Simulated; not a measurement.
# Li2O8P2Ni2, PBE: a self-consistent calculation at fixed positions

Program: an electronic-structure code (development build), plane waves with its own PAW datasets. The cell is strained, with displaced atoms. It was generated, and needn't be a real material.

## Input

Lengths are in Å, energies in eV and positions fractional. Keys for the starting density, mixing and convergence are left out.

```yaml
crystal:
  lattice:
    - [2.547238, 4.048785, -0.021851]
    - [2.634994, -4.106639, 0.04325]
    - [-0.024458, 0.049056, -6.140606]
  atoms:
    - { symbol: Li, position: [0.66407, 0.333418, 0.753692] }
    - { symbol: Li, position: [0.339055, 0.669053, 0.256939] }
    - { symbol: O, position: [0.248312, 0.80473, 0.952409] }
    - { symbol: O, position: [0.734009, 0.262494, 0.463736] }
    - { symbol: O, position: [0.730456, 0.226872, 0.068024] }
    - { symbol: O, position: [0.258013, 0.745762, 0.527054] }
    - { symbol: P, position: [0.360367, 0.659992, 0.761511] }
    - { symbol: P, position: [0.619609, 0.322821, 0.243446] }
    - { symbol: O, position: [0.665326, 0.758522, 0.756511] }
    - { symbol: O, position: [0.276423, 0.205158, 0.246912] }
    - { symbol: O, position: [0.787448, 0.712286, 0.256025] }
    - { symbol: O, position: [0.235226, 0.275762, 0.768463] }
    - { symbol: Ni, position: [0.977438, 0.973515, 0.01681] }
    - { symbol: Ni, position: [0.983697, 0.9857, 0.51517] }
kpoints:
  mp_grid: { grid: [4, 4, 3], shift: [0.0, 0.5, 0.5] }
magnetization:
  spin_polarized: false
scf:
  occupations: { method: fermi_dirac }
  lower_state_search: "off"
hamiltonian:
  pseudopotentials: { kind: paw }
  xc: pbe
basis:
  ecutwfc: 420
```

## Result

- Free energy: -18139.6252 eV per cell, -1295.6875 eV per atom (its zero depends on the PAW datasets)
- Energy extrapolated to zero smearing: -18139.4729 eV per cell
- Valence electrons: 100
- k-points at the start of the run: 24
- Spin: not polarised

Electrons near each atom are the smooth valence density's integral over a sphere (radii in Å: Li 1.40, O 0.95, P 1.39, Ni 1.38). The spheres may overlap, only waves up to 11 Å⁻¹ are summed, and the values aren't ionic charges.

| Atom | Electrons |
|---|---|
| Li 1 | 3.59 |
| Li 2 | 3.66 |
| O 3 | 5.92 |
| O 4 | 5.90 |
| O 5 | 6.13 |
| O 6 | 5.81 |
| P 7 | 9.80 |
| P 8 | 10.42 |
| O 9 | 6.18 |
| O 10 | 5.98 |
| O 11 | 5.80 |
| O 12 | 5.76 |
| Ni 13 | 18.14 |
| Ni 14 | 17.54 |

Long-wave Fourier components of the smooth valence density, as its integral over the cell times exp(-iG·r), in electrons:

| h k l | d, Å | Re | Im |
|---|---|---|---|
| 0 0 1 | 6.140 | 0.47 | -1.23 |
| 0 1 0 | 4.417 | 27.3 | 3.66 |
| 1 0 0 | 4.330 | 21.2 | 2.68 |
| 1 -1 0 | 4.077 | 24.8 | -2.84 |
| 0 1 -1 | 3.612 | 8.02 | 1.14 |
| 0 1 1 | 3.560 | -2.95 | -0.50 |
| 1 0 1 | 3.542 | 5.56 | -2.20 |
| 1 0 -1 | 3.536 | -5.75 | 1.76 |
| 1 -1 1 | 3.421 | -6.93 | -0.52 |
| 1 -1 -1 | 3.372 | 9.31 | -2.15 |
| 0 0 2 | 3.070 | 17.0 | -3.92 |
| 1 1 0 | 2.591 | 29.8 | 4.07 |
| 0 1 -2 | 2.539 | 29.7 | 8.70 |
| 1 0 2 | 2.507 | 30.9 | -2.13 |

This state isn't known to be the ground state.
